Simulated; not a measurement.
# Zn4Sc2, LDA: a self-consistent calculation at fixed positions

Program: an electronic-structure code (development build), plane waves with its own PAW datasets. The cell is a crystal's, with a point defect. It was generated, and needn't be a real material.

## Input

Lengths are in Å, energies in eV and positions fractional. Keys for the starting density, mixing and convergence are left out.

```yaml
crystal:
  lattice:
    - [-2.214921, 3.545305, 3.688519]
    - [4.411018, 0.007004, -0.01815]
    - [2.226139, 3.490638, -3.628837]
  atoms:
    - { symbol: Zn, position: [0.781713, 0.572949, 0.682127] }
    - { symbol: Sc, position: [0.171987, 0.448243, 0.315362] }
    - { symbol: Zn, position: [0.229944, 0.188209, 0.895744] }
    - { symbol: Zn, position: [0.608136, 0.133097, 0.277029] }
    - { symbol: Zn, position: [0.805075, 0.856314, 0.119283] }
    - { symbol: Sc, position: [0.389854, 0.771568, 0.748496] }
kpoints:
  mp_grid: { grid: [4, 5, 4], shift: [0.0, 0.0, 0.0] }
magnetization:
  spin_polarized: false
scf:
  occupations: { method: gaussian, width: 0.014 }
  lower_state_search: "off"
hamiltonian:
  pseudopotentials: { kind: paw }
  xc: lda
basis:
  ecutwfc: 420
```

## Result

- Free energy: -17161.9607 eV per cell, -2860.3268 eV per atom (its zero depends on the PAW datasets)
- Energy extrapolated to zero smearing: -17161.9605 eV per cell
- Valence electrons: 70
- k-points at the start of the run: 42
- Spin: not polarised

Electrons near each atom are the smooth valence density's integral over a sphere (radii in Å: Zn 1.40, Sc 1.40). The spheres may overlap, only waves up to 11 Å⁻¹ are summed, and the values aren't ionic charges.

| Atom | Electrons |
|---|---|
| Zn 1 | 11.08 |
| Sc 2 | 9.41 |
| Zn 3 | 11.61 |
| Zn 4 | 11.38 |
| Zn 5 | 11.35 |
| Sc 6 | 9.82 |

Long-wave Fourier components of the smooth valence density, as its integral over the cell times exp(-iG·r), in electrons:

| h k l | d, Å | Re | Im |
|---|---|---|---|
| 1 0 0 | 5.109 | -3.86 | 2.90 |
| 0 0 1 | 5.023 | 6.25 | -0.76 |
| 1 -1 -1 | 3.789 | 2.89 | -5.21 |
| 0 1 0 | 3.761 | 1.18 | 0.86 |
| 0 1 1 | 3.743 | 2.44 | -9.49 |
| 1 -1 0 | 3.732 | 4.45 | 2.40 |
| 1 0 -1 | 3.649 | -5.49 | -1.70 |
| 1 0 1 | 3.518 | 10.1 | -4.37 |
| 2 -1 -1 | 2.630 | -16.0 | -2.52 |
| 1 1 0 | 2.615 | -17.1 | 3.47 |
| 1 -1 -2 | 2.610 | 17.7 | 3.09 |
| 0 1 -1 | 2.588 | 17.1 | 6.44 |
| 2 -1 0 | 2.586 | 23.4 | -0.28 |
| 1 1 1 | 2.584 | 23.2 | 2.91 |

This state isn't known to be the ground state.
